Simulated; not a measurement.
# Eu3Mn3SiGa2, r2SCAN: a self-consistent calculation at fixed positions

Program: an electronic-structure code (development build), plane waves with its own PAW datasets. The cell is disordered. It was generated, and needn't be a real material.

## Input

Lengths are in Å, energies in eV and positions fractional. Keys for the starting density, mixing and convergence are left out.

```yaml
crystal:
  lattice:
    - [6.177147, 0.222122, 1.250715]
    - [-0.023494, 5.147947, -0.027569]
    - [-0.841002, 0.945517, 6.437356]
  atoms:
    - { symbol: Eu, position: [0.440765, 0.927444, 0.498152] }
    - { symbol: Eu, position: [0.115431, 0.409718, 0.583513] }
    - { symbol: Eu, position: [0.665121, 0.509073, 0.858769] }
    - { symbol: Mn, position: [0.911067, 0.933213, 0.480732] }
    - { symbol: Mn, position: [0.322142, 0.625531, 0.169877] }
    - { symbol: Mn, position: [0.990376, 0.305484, 0.161481] }
    - { symbol: Si, position: [0.762717, 0.979584, 0.01866] }
    - { symbol: Ga, position: [0.343391, 0.101607, 0.915682] }
    - { symbol: Ga, position: [0.075461, 0.771432, 0.884187] }
kpoints:
  mp_grid: { grid: [3, 4, 3], shift: [0.5, 0.0, 0.0] }
magnetization:
  spin_polarized: false
scf:
  occupations: { method: cold, width: 0.025 }
hamiltonian:
  pseudopotentials: { kind: paw }
  xc: r2scan
basis:
  ecutwfc: 500
```

## Result

- Free energy: -46241.0286 eV per cell, -5137.8921 eV per atom (its zero depends on the PAW datasets)
- Energy extrapolated to zero smearing: -46241.0285 eV per cell
- Valence electrons: 126
- k-points at the start of the run: 19
- Spin: not polarised

Electrons near each atom are the smooth valence density's integral over a sphere (radii in Å: Eu 1.40, Mn 1.40, Si 1.40, Ga 1.40). The spheres may overlap, only waves up to 11 Å⁻¹ are summed, and the values aren't ionic charges.

| Atom | Electrons |
|---|---|
| Eu 1 | 14.74 |
| Eu 2 | 14.81 |
| Eu 3 | 14.84 |
| Mn 4 | 14.14 |
| Mn 5 | 14.20 |
| Mn 6 | 14.15 |
| Si 7 | 3.21 |
| Ga 8 | 12.09 |
| Ga 9 | 12.27 |

Long-wave Fourier components of the smooth valence density, as its integral over the cell times exp(-iG·r), in electrons:

| h k l | d, Å | Re | Im |
|---|---|---|---|
| 0 0 1 | 6.480 | 4.35 | 6.60 |
| 1 0 0 | 6.288 | 13.5 | -18.8 |
| 0 1 0 | 5.097 | -1.35 | 6.53 |
| 1 0 1 | 4.681 | -9.73 | -5.76 |
| 1 0 -1 | 4.361 | -0.32 | 1.60 |
| 0 1 1 | 4.304 | -19.5 | -3.43 |
| 1 1 0 | 3.998 | -3.51 | -8.03 |
| 1 -1 0 | 3.922 | -7.71 | 8.12 |
| 0 1 -1 | 3.762 | -13.6 | -3.85 |
| 1 1 1 | 3.662 | 11.6 | -18.4 |
| 1 -1 -1 | 3.451 | -31.3 | -27.3 |
| 1 -1 1 | 3.267 | 30.3 | -12.8 |
| 0 0 2 | 3.240 | 20.3 | 2.59 |
| 1 1 -1 | 3.191 | 14.0 | 1.51 |

This state isn't known to be the ground state.
